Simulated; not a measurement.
# ReK2Cl5Te, a composed functional: a self-consistent calculation at fixed positions

Program: an electronic-structure code (development build), plane waves with its own PAW datasets. The cell is a crystal's, with a point defect. It was generated, and needn't be a real material.

## Input

Lengths are in Å, energies in eV and positions fractional. Keys for the starting density, mixing and convergence are left out.

```yaml
crystal:
  lattice:
    - [0.005677, 4.976977, 4.933645]
    - [4.992882, 0.017824, 4.921497]
    - [4.976284, 4.948231, 0.034423]
  atoms:
    - { symbol: Re, position: [0.98325, 0.0141, 0.992182] }
    - { symbol: K, position: [0.264617, 0.249606, 0.245693] }
    - { symbol: K, position: [0.740924, 0.733211, 0.766541] }
    - { symbol: Cl, position: [0.765704, 0.227106, 0.24311] }
    - { symbol: Cl, position: [0.24757, 0.747949, 0.235449] }
    - { symbol: Te, position: [0.267863, 0.743681, 0.750812] }
    - { symbol: Cl, position: [0.761387, 0.232526, 0.77254] }
    - { symbol: Cl, position: [0.243407, 0.249825, 0.749811] }
    - { symbol: Cl, position: [0.762602, 0.747878, 0.252163] }
kpoints:
  mp_grid: { grid: [3, 3, 3], shift: [0.0, 0.5, 0.0] }
magnetization:
  spin_polarized: false
scf:
  occupations: { method: cold, width: 0.0411 }
  lower_state_search: "off"
hamiltonian:
  pseudopotentials: { kind: paw }
  xc: { exchange: { rpbe: 0.62, slater: 0.38 }, correlation: lyp }
basis:
  ecutwfc: 420
```

## Result

- Free energy: -25989.7563 eV per cell, -2887.7507 eV per atom (its zero depends on the PAW datasets)
- Energy extrapolated to zero smearing: -25989.7571 eV per cell
- Valence electrons: 84
- k-points at the start of the run: 14
- Spin: not polarised

Electrons near each atom are the smooth valence density's integral over a sphere (radii in Å: Re 1.40, K 1.40, Cl 1.28, Te 1.40). The spheres may overlap, only waves up to 11 Å⁻¹ are summed, and the values aren't ionic charges.

| Atom | Electrons |
|---|---|
| Re 1 | 13.73 |
| K 2 | 7.80 |
| K 3 | 7.80 |
| Cl 4 | 6.26 |
| Cl 5 | 6.20 |
| Te 6 | 14.16 |
| Cl 7 | 6.35 |
| Cl 8 | 6.21 |
| Cl 9 | 6.22 |

Long-wave Fourier components of the smooth valence density, as its integral over the cell times exp(-iG·r), in electrons:

| h k l | d, Å | Re | Im |
|---|---|---|---|
| 1 1 1 | 5.736 | 16.8 | 8.44 |
| 1 0 0 | 5.727 | 11.5 | -6.50 |
| 0 1 0 | 5.708 | 12.3 | 6.77 |
| 0 0 1 | 5.683 | 14.8 | 8.19 |
| 0 1 1 | 4.982 | 1.53 | -1.67 |
| 1 0 1 | 4.954 | 16.1 | 1.07 |
| 1 1 0 | 4.910 | 16.1 | -0.50 |
| 1 -1 0 | 3.517 | 5.96 | 4.10 |
| 1 1 2 | 3.509 | 5.99 | 1.00 |
| 1 2 1 | 3.505 | 5.82 | 0.57 |
| 2 1 1 | 3.504 | 18.4 | -0.17 |
| 1 0 -1 | 3.489 | 5.76 | 2.48 |
| 0 1 -1 | 3.471 | 18.4 | -0.20 |
| 1 2 2 | 3.003 | 7.94 | -5.69 |

This state isn't known to be the ground state.
